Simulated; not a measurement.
# Ni2Se2Tl, PBE: a self-consistent calculation at fixed positions

Program: an electronic-structure code (development build), plane waves with its own PAW datasets. The cell is disordered. It was generated, and needn't be a real material.

## Input

Lengths are in Å, energies in eV and positions fractional. Keys for the starting density, mixing and convergence are left out.

```yaml
crystal:
  lattice:
    - [5.282722, 0.458617, -0.283876]
    - [1.646226, 4.67078, -1.134674]
    - [0.497673, 0.399169, 4.663033]
  atoms:
    - { symbol: Ni, position: [0.270905, 0.883702, 0.179568] }
    - { symbol: Ni, position: [0.392375, 0.325346, 0.046034] }
    - { symbol: Se, position: [0.817094, 0.770621, 0.99348] }
    - { symbol: Se, position: [0.123479, 0.383268, 0.560673] }
    - { symbol: Tl, position: [0.731966, 0.129371, 0.523104] }
kpoints:
  mp_grid: { grid: [4, 4, 4], shift: [0.0, 0.0, 0.0] }
magnetization:
  spin_polarized: false
scf:
  occupations: { method: fermi_dirac }
  lower_state_search: "off"
hamiltonian:
  pseudopotentials: { kind: paw }
  xc: pbe
basis:
  ecutwfc: 420
```

## Result

- Free energy: -34059.5075 eV per cell, -6811.9015 eV per atom (its zero depends on the PAW datasets)
- Energy extrapolated to zero smearing: -34059.3955 eV per cell
- Valence electrons: 81
- k-points at the start of the run: 36
- Spin: not polarised

Electrons near each atom are the smooth valence density's integral over a sphere (radii in Å: Ni 1.38, Se 1.40, Tl 1.40). The spheres may overlap, only waves up to 11 Å⁻¹ are summed, and the values aren't ionic charges.

| Atom | Electrons |
|---|---|
| Ni 1 | 17.12 |
| Ni 2 | 17.25 |
| Se 3 | 14.85 |
| Se 4 | 14.90 |
| Tl 5 | 11.26 |

Long-wave Fourier components of the smooth valence density, as the integral over the cell of the density times exp(-iG·r), in electrons:

| h k l | d, Å | Re | Im |
|---|---|---|---|
| 1 0 0 | 4.802 | -0.50 | -13.2 |
| 0 0 1 | 4.647 | 13.3 | -11.9 |
| 0 1 0 | 4.575 | 3.01 | -6.23 |
| 1 1 0 | 4.361 | -12.5 | 16.9 |
| 1 0 1 | 3.551 | -28.0 | 3.97 |
| 0 1 -1 | 3.530 | -5.85 | 26.9 |
| 1 1 -1 | 3.237 | 4.61 | 18.3 |
| 1 0 -1 | 3.162 | 0.25 | -11.6 |
| 1 1 1 | 3.126 | -10.7 | -2.06 |
| 0 1 1 | 3.044 | 10.4 | 5.25 |
| 1 -1 0 | 2.777 | 6.19 | -2.77 |
| 2 1 0 | 2.634 | -21.4 | -8.89 |
| 1 -1 1 | 2.567 | 8.42 | -18.7 |
| 1 2 0 | 2.521 | 30.9 | -7.23 |

This state isn't known to be the ground state. Spin polarisation was switched off, and a magnetic state may lie much lower.
